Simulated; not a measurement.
# S2GdK, a composed functional: a self-consistent calculation at fixed positions

Program: an electronic-structure code (development build), plane waves with its own PAW datasets. The cell is strained, with displaced atoms. It was generated, and needn't be a real material.

## Input

Lengths are in Å, energies in eV and positions fractional. Keys for the starting density, mixing and convergence are left out.

```yaml
crystal:
  lattice:
    - [2.017457, 3.495016, 0.043263]
    - [-1.829903, 3.386731, 0.17078]
    - [-0.291161, -2.072336, 6.935959]
  atoms:
    - { symbol: S, position: [0.182514, 0.25839, 0.65989] }
    - { symbol: S, position: [0.823213, 0.739268, 0.330351] }
    - { symbol: Gd, position: [0.501593, 0.517489, 0.49558] }
    - { symbol: K, position: [0.106053, 0.910623, 0.041012] }
kpoints:
  mp_grid: { grid: [5, 6, 3], shift: [0.5, 0.0, 0.0] }
magnetization:
  spin_polarized: false
scf:
  occupations: { method: fermi_dirac }
  lower_state_search: "off"
hamiltonian:
  pseudopotentials: { kind: paw }
  xc:
    exchange: { pbe: { weight: 1.0, kappa: 1.274, mu: 0.2415 } }
    correlation: lda
basis:
  ecutwfc: 420
```

## Result

- Free energy: -12858.9113 eV per cell, -3214.7278 eV per atom (its zero depends on the PAW datasets)
- Energy extrapolated to zero smearing: -12858.7797 eV per cell
- Valence electrons: 39
- k-points at the start of the run: 46
- Spin: not polarised

Electrons near each atom are the smooth valence density's integral over a sphere (radii in Å: S 1.32, Gd 1.40, K 1.40). The spheres may overlap, only waves up to 11 Å⁻¹ are summed, and the values aren't ionic charges.

| Atom | Electrons |
|---|---|
| S 1 | 5.63 |
| S 2 | 5.70 |
| Gd 3 | 16.28 |
| K 4 | 7.89 |

Long-wave Fourier components of the smooth valence density, as its integral over the cell times exp(-iG·r), in electrons:

| h k l | d, Å | Re | Im |
|---|---|---|---|
| 0 0 1 | 6.985 | -13.8 | -2.58 |
| 0 0 2 | 3.492 | 13.4 | -2.34 |
| 1 0 0 | 3.375 | -4.33 | -3.38 |
| 1 1 -1 | 3.352 | -4.94 | 2.49 |
| 1 1 0 | 3.326 | 10.8 | -1.89 |
| 1 0 -1 | 3.292 | 10.0 | -2.31 |
| 0 1 0 | 3.274 | -6.98 | 4.19 |
| 0 1 -1 | 3.043 | 9.43 | 2.40 |
| 0 1 1 | 2.891 | 19.6 | 0.83 |
| 1 0 1 | 2.836 | 15.9 | -3.62 |
| 1 1 -2 | 2.788 | 17.9 | -0.14 |
| 1 1 1 | 2.744 | -1.71 | -0.64 |
| 1 0 -2 | 2.695 | -2.48 | -0.30 |
| 0 1 -2 | 2.472 | -3.39 | 4.91 |

This state isn't known to be the ground state.
